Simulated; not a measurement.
# Cu4O3, r2SCAN +U: a self-consistent calculation at fixed positions

Program: an electronic-structure code (development build), plane waves with its own PAW datasets. The cell is a crystal's, with a point defect. It was generated, and needn't be a real material. It carries a charge of -2 e.

## Input

Lengths are in Å, energies in eV and positions fractional. Keys for the starting density, mixing and convergence are left out.

```yaml
crystal:
  lattice:
    - [2.384893, 5.331209, -0.053784]
    - [2.308218, -1.742195, 0.092119]
    - [0.721121, 0.117244, -5.02844]
  atoms:
    - { symbol: Cu, position: [0.249404, 0.253889, 0.994436], spin: 1.0 }
    - { symbol: Cu, position: [0.751223, 0.745794, 0.997033], spin: 1.0 }
    - { symbol: Cu, position: [0.002863, 0.499628, 0.500875], spin: 1.0 }
    - { symbol: Cu, position: [0.495618, 0.999789, 0.500068], spin: 1.0 }
    - { symbol: O, position: [0.955084, 0.022249, 0.255175] }
    - { symbol: O, position: [0.041908, 0.95638, 0.747931] }
    - { symbol: O, position: [0.54109, 0.46975, 0.74515] }
kpoints:
  mp_grid: { grid: [3, 6, 4], shift: [0.0, 0.5, 0.0] }
magnetization:
  spin_polarized: true
scf:
  occupations: { method: fermi_dirac }
hamiltonian:
  pseudopotentials: { kind: paw }
  xc: r2scan
  hubbard: { projectors: atomic, sites: [{ species: Cu, l: d, u_eff: 3.61 }] }
total_charge: -2
basis:
  ecutwfc: 500
```

## Result

- Free energy: -28202.0800 eV per cell, -4028.8686 eV per atom (its zero depends on the PAW datasets)
- Energy extrapolated to zero smearing: -28202.0547 eV per cell
- Valence electrons: 96
- k-points at the start of the run: 36
- Spin: collinear
- Total spin moment of the cell: about 0.6 μB

Electrons near each atom are the smooth valence density's integral over a sphere (radii in Å: Cu 1.40, O 0.95). The spheres may overlap, only waves up to 11 Å⁻¹ are summed, and the values aren't ionic charges. The spin moments are the program's own, from other spheres that don't overlap.

| Atom | Electrons | Spin moment, μB |
|---|---|---|
| Cu 1 | 19.01 | 0.02 |
| Cu 2 | 19.11 | 0.02 |
| Cu 3 | 19.42 | 0.31 |
| Cu 4 | 18.88 | 0.00 |
| O 5 | 5.78 | 0.13 |
| O 6 | 5.83 | 0.14 |
| O 7 | 5.80 | 0.00 |

Long-wave Fourier components of the smooth valence density, as the integral over the cell of the density times exp(-iG·r), in electrons:

| h k l | d, Å | Re | Im |
|---|---|---|---|
| 1 0 0 | 5.660 | 5.47 | 0.72 |
| 0 0 1 | 5.041 | -0.39 | 6.43 |
| 1 0 1 | 3.980 | 1.85 | -4.07 |
| 1 0 -1 | 3.580 | -1.52 | 5.22 |
| 2 0 0 | 2.830 | 11.1 | -1.62 |
| 0 1 0 | 2.808 | 3.50 | -0.25 |
| 1 -1 0 | 2.785 | 11.5 | -2.47 |
| 2 0 1 | 2.588 | -48.4 | 2.78 |
| 0 1 1 | 2.553 | -1.44 | -4.01 |
| 0 0 2 | 2.520 | 41.7 | 1.17 |
| 1 -1 -1 | 2.477 | 47.5 | -3.89 |
| 1 -1 1 | 2.401 | 57.0 | 3.83 |
| 1 0 2 | 2.399 | -3.09 | -1.35 |
| 0 1 -1 | 2.364 | -0.13 | 3.80 |

This state isn't known to be the ground state.
